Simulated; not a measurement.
# Rb2H8B2, r2SCAN: a self-consistent calculation at fixed positions

Program: an electronic-structure code (development build), plane waves with its own PAW datasets. The cell is a known structure type with other elements put in, then strained and with its atoms displaced. It was generated, and needn't be a real material.

## Input

Lengths are in Å, energies in eV and positions fractional. Keys for the starting density, mixing and convergence are left out.

```yaml
crystal:
  lattice:
    - [4.900973, -0.018263, 0.004086]
    - [-0.018263, 4.899221, -0.020879]
    - [0.005732, -0.029292, 6.931607]
  atoms:
    - { symbol: Rb, position: [0.755338, 0.26747, 0.246586] }
    - { symbol: Rb, position: [0.249526, 0.740562, 0.750891] }
    - { symbol: H, position: [0.248174, 0.540712, 0.153485] }
    - { symbol: H, position: [0.950705, 0.243919, 0.655049] }
    - { symbol: H, position: [0.266443, 0.958796, 0.145685] }
    - { symbol: H, position: [0.536236, 0.239546, 0.648907] }
    - { symbol: H, position: [0.750567, 0.441856, 0.851474] }
    - { symbol: H, position: [0.444435, 0.749189, 0.353174] }
    - { symbol: H, position: [0.751537, 0.040728, 0.862252] }
    - { symbol: H, position: [0.031956, 0.741497, 0.355331] }
    - { symbol: B, position: [0.75326, 0.250784, 0.750376] }
    - { symbol: B, position: [0.24996, 0.749861, 0.250218] }
kpoints:
  mp_grid: { grid: [4, 4, 3], shift: [0.5, 0.0, 0.5] }
magnetization:
  spin_polarized: false
scf:
  occupations: { method: fermi_dirac }
  lower_state_search: "off"
hamiltonian:
  pseudopotentials: { kind: paw }
  xc: r2scan
basis:
  ecutwfc: 500
```

## Result

- Free energy: -7001.8898 eV per cell, -583.4908 eV per atom (its zero depends on the PAW datasets)
- Energy extrapolated to zero smearing: -7001.8898 eV per cell
- Valence electrons: 32
- k-points at the start of the run: 24
- Spin: not polarised

Electrons near each atom are the smooth valence density's integral over a sphere (radii in Å: Rb 1.40, H 0.66, B 1.15). The spheres may overlap, only waves up to 11 Å⁻¹ are summed, and the values aren't ionic charges.

| Atom | Electrons |
|---|---|
| Rb 1 | 7.46 |
| Rb 2 | 7.46 |
| H 3 | 0.79 |
| H 4 | 0.82 |
| H 5 | 0.76 |
| H 6 | 0.75 |
| H 7 | 0.83 |
| H 8 | 0.81 |
| H 9 | 0.74 |
| H 10 | 0.74 |
| B 11 | 3.55 |
| B 12 | 3.48 |

Long-wave Fourier components of the smooth valence density, as its integral over the cell times exp(-iG·r), in electrons:

| h k l | d, Å | Re | Im |
|---|---|---|---|
| 0 0 1 | 6.931 | 0.25 | 0.00 |
| 1 0 0 | 4.901 | 0.23 | 0.01 |
| 0 1 0 | 4.899 | -1.01 | -0.06 |
| 0 1 -1 | 4.017 | 3.70 | -0.62 |
| 1 0 1 | 4.005 | 3.70 | 0.10 |
| 1 0 -1 | 3.999 | -3.74 | 0.26 |
| 0 1 1 | 3.985 | -3.55 | 0.18 |
| 1 -1 0 | 3.478 | -15.3 | -0.02 |
| 0 0 2 | 3.466 | -15.2 | -0.06 |
| 1 1 0 | 3.452 | 14.9 | -0.34 |
| 1 -1 1 | 3.117 | -0.74 | 0.07 |
| 1 -1 -1 | 3.099 | 0.41 | 0.06 |
| 1 1 -1 | 3.096 | 0.94 | -0.24 |
| 1 1 1 | 3.084 | -0.67 | 0.11 |

This state isn't known to be the ground state.
